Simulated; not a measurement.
# Cu2Te2PClBa2, r2SCAN: a self-consistent calculation at fixed positions

Program: an electronic-structure code (development build), plane waves with its own PAW datasets. The cell is a stack of two films. It was generated, and needn't be a real material.

## Input

Lengths are in Å, energies in eV and positions fractional. Keys for the starting density, mixing and convergence are left out.

```yaml
crystal:
  lattice:
    - [4.426812, 0.051228, 0.005853]
    - [-0.092007, -7.95839, 0.04836]
    - [0.010102, -0.046473, 7.730055]
  atoms:
    - { symbol: Cu, position: [0.796207, 0.04374, 0.107804] }
    - { symbol: Cu, position: [0.260094, 0.074335, 0.326447] }
    - { symbol: Te, position: [0.248979, 0.269804, 0.059507] }
    - { symbol: Te, position: [0.77659, 0.704257, 0.060651] }
    - { symbol: P, position: [0.616935, 0.69001, 0.51515] }
    - { symbol: Cl, position: [0.153312, 0.196613, 0.511216] }
    - { symbol: Ba, position: [0.61761, 0.022805, 0.763197] }
    - { symbol: Ba, position: [0.119573, 0.531309, 0.777686] }
kpoints:
  mp_grid: { grid: [4, 3, 3], shift: [0.0, 0.5, 0.0] }
magnetization:
  spin_polarized: false
scf:
  occupations: { method: gaussian, width: 0.1315 }
  lower_state_search: "off"
hamiltonian:
  pseudopotentials: { kind: paw }
  xc: r2scan
basis:
  ecutwfc: 500
```

## Result

- Free energy: -41025.9144 eV per cell, -5128.2393 eV per atom (its zero depends on the PAW datasets)
- Energy extrapolated to zero smearing: -41025.8870 eV per cell
- Valence electrons: 102
- k-points at the start of the run: 19
- Spin: not polarised

Electrons near each atom are the smooth valence density's integral over a sphere (radii in Å: Cu 1.40, Te 1.40, P 1.39, Cl 1.28, Ba 1.40). The spheres may overlap, only waves up to 11 Å⁻¹ are summed, and the values aren't ionic charges.

| Atom | Electrons |
|---|---|
| Cu 1 | 18.31 |
| Cu 2 | 19.11 |
| Te 3 | 14.20 |
| Te 4 | 14.08 |
| P 5 | 4.02 |
| Cl 6 | 6.76 |
| Ba 7 | 7.36 |
| Ba 8 | 7.42 |

Long-wave Fourier components of the smooth valence density, as its integral over the cell times exp(-iG·r), in electrons:

| h k l | d, Å | Re | Im |
|---|---|---|---|
| 0 1 0 | 7.956 | 28.1 | -15.0 |
| 0 0 1 | 7.730 | 24.3 | -21.3 |
| 0 1 1 | 5.578 | -10.6 | -20.6 |
| 0 1 -1 | 5.511 | 10.1 | 23.5 |
| 1 0 0 | 4.426 | 6.34 | -3.00 |
| 0 2 0 | 3.978 | 6.23 | -33.2 |
| 1 -1 0 | 3.906 | 26.8 | 5.83 |
| 0 0 2 | 3.865 | 8.97 | -16.8 |
| 1 0 1 | 3.846 | 1.11 | 17.9 |
| 1 0 -1 | 3.836 | 10.0 | 23.6 |
| 1 1 0 | 3.830 | -31.7 | 1.34 |
| 0 2 1 | 3.555 | -19.8 | -1.26 |
| 0 2 -1 | 3.520 | 8.02 | 1.88 |
| 0 1 2 | 3.493 | -6.08 | -0.35 |

This state isn't known to be the ground state.
